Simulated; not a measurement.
# Sr2MoFeF6, PBE +U: a self-consistent calculation at fixed positions

Program: an electronic-structure code (development build), plane waves with its own PAW datasets. The cell is a known structure type with other elements put in, then strained and with its atoms displaced. It was generated, and needn't be a real material.

## Input

Lengths are in Å, energies in eV and positions fractional. Keys for the starting density, mixing and convergence are left out.

```yaml
crystal:
  lattice:
    - [-0.005037, 6.008819, -0.008405]
    - [5.998735, -0.005037, 0.016306]
    - [2.98528, 3.007855, -4.261317]
  atoms:
    - { symbol: Sr, position: [0.736405, 0.270282, 0.532413] }
    - { symbol: Sr, position: [0.253427, 0.716147, 0.541316] }
    - { symbol: Mo, position: [0.531151, 0.489697, 0.981812], spin: 2.0 }
    - { symbol: Fe, position: [0.005223, 0.970756, 0.997683], spin: 4.0 }
    - { symbol: F, position: [0.22324, 0.24463, 0.578281] }
    - { symbol: F, position: [0.733857, 0.75856, 0.523214] }
    - { symbol: F, position: [0.259687, 0.217251, 0.9811] }
    - { symbol: F, position: [0.232398, 0.758793, 0.027979] }
    - { symbol: F, position: [0.769778, 0.760772, 0.992429] }
    - { symbol: F, position: [0.737835, 0.257169, 0.010371] }
kpoints:
  mp_grid: { grid: [4, 4, 4], shift: [0.5, 0.0, 0.5] }
magnetization:
  spin_polarized: true
scf:
  occupations: { method: gaussian, width: 0.0836 }
hamiltonian:
  pseudopotentials: { kind: paw }
  xc: pbe
  hubbard:
    sites:
      - { species: Fe, l: d, u_eff: 3.72 }
      - { species: Mo, l: d, u_eff: 2.5 }
    projectors: all-electron-ortho-atomic
basis:
  ecutwfc: 420
```

## Result

- Free energy: -21373.8797 eV per cell, -2137.3880 eV per atom (its zero depends on the PAW datasets)
- Energy extrapolated to zero smearing: -21373.8761 eV per cell
- Valence electrons: 92
- k-points at the start of the run: 32
- Spin: collinear
- Total spin moment of the cell: about 5.1 μB

Electrons near each atom are the smooth valence density's integral over a sphere (radii in Å: Sr 1.40, Mo 1.40, Fe 1.40, F 0.96). The spheres may overlap, only waves up to 11 Å⁻¹ are summed, and the values aren't ionic charges. The spin moments are the program's own, from other spheres that don't overlap.

| Atom | Electrons | Spin moment, μB |
|---|---|---|
| Sr 1 | 7.93 | 0.00 |
| Sr 2 | 7.92 | 0.01 |
| Mo 3 | 12.89 | 0.90 |
| Fe 4 | 16.35 | 2.43 |
| F 5 | 6.75 | 0.03 |
| F 6 | 6.75 | 0.04 |
| F 7 | 6.71 | 0.02 |
| F 8 | 6.73 | 0.03 |
| F 9 | 6.74 | 0.03 |
| F 10 | 6.79 | 0.09 |

Long-wave Fourier components of the smooth valence density, as its integral over the cell times exp(-iG·r), in electrons:

| h k l | d, Å | Re | Im |
|---|---|---|---|
| 0 1 0 | 4.920 | 2.77 | 1.80 |
| 1 0 1 | 4.919 | 6.27 | 0.04 |
| 1 0 0 | 4.906 | 3.55 | 1.60 |
| 0 1 1 | 4.894 | 9.40 | 0.14 |
| 0 0 1 | 4.265 | 24.2 | 7.65 |
| 1 -1 0 | 4.249 | 22.9 | -7.36 |
| 1 1 1 | 4.242 | 23.2 | -0.04 |
| 1 -1 1 | 3.019 | 17.2 | -4.91 |
| 1 1 0 | 3.010 | 17.6 | 0.82 |
| 1 1 2 | 3.005 | 18.4 | 0.87 |
| 2 0 1 | 3.004 | 17.2 | -4.36 |
| 1 -1 -1 | 3.001 | 17.4 | -13.8 |
| 0 2 1 | 2.999 | 16.2 | 1.36 |
| 0 1 -1 | 2.575 | 3.70 | 1.84 |

This state isn't known to be the ground state.
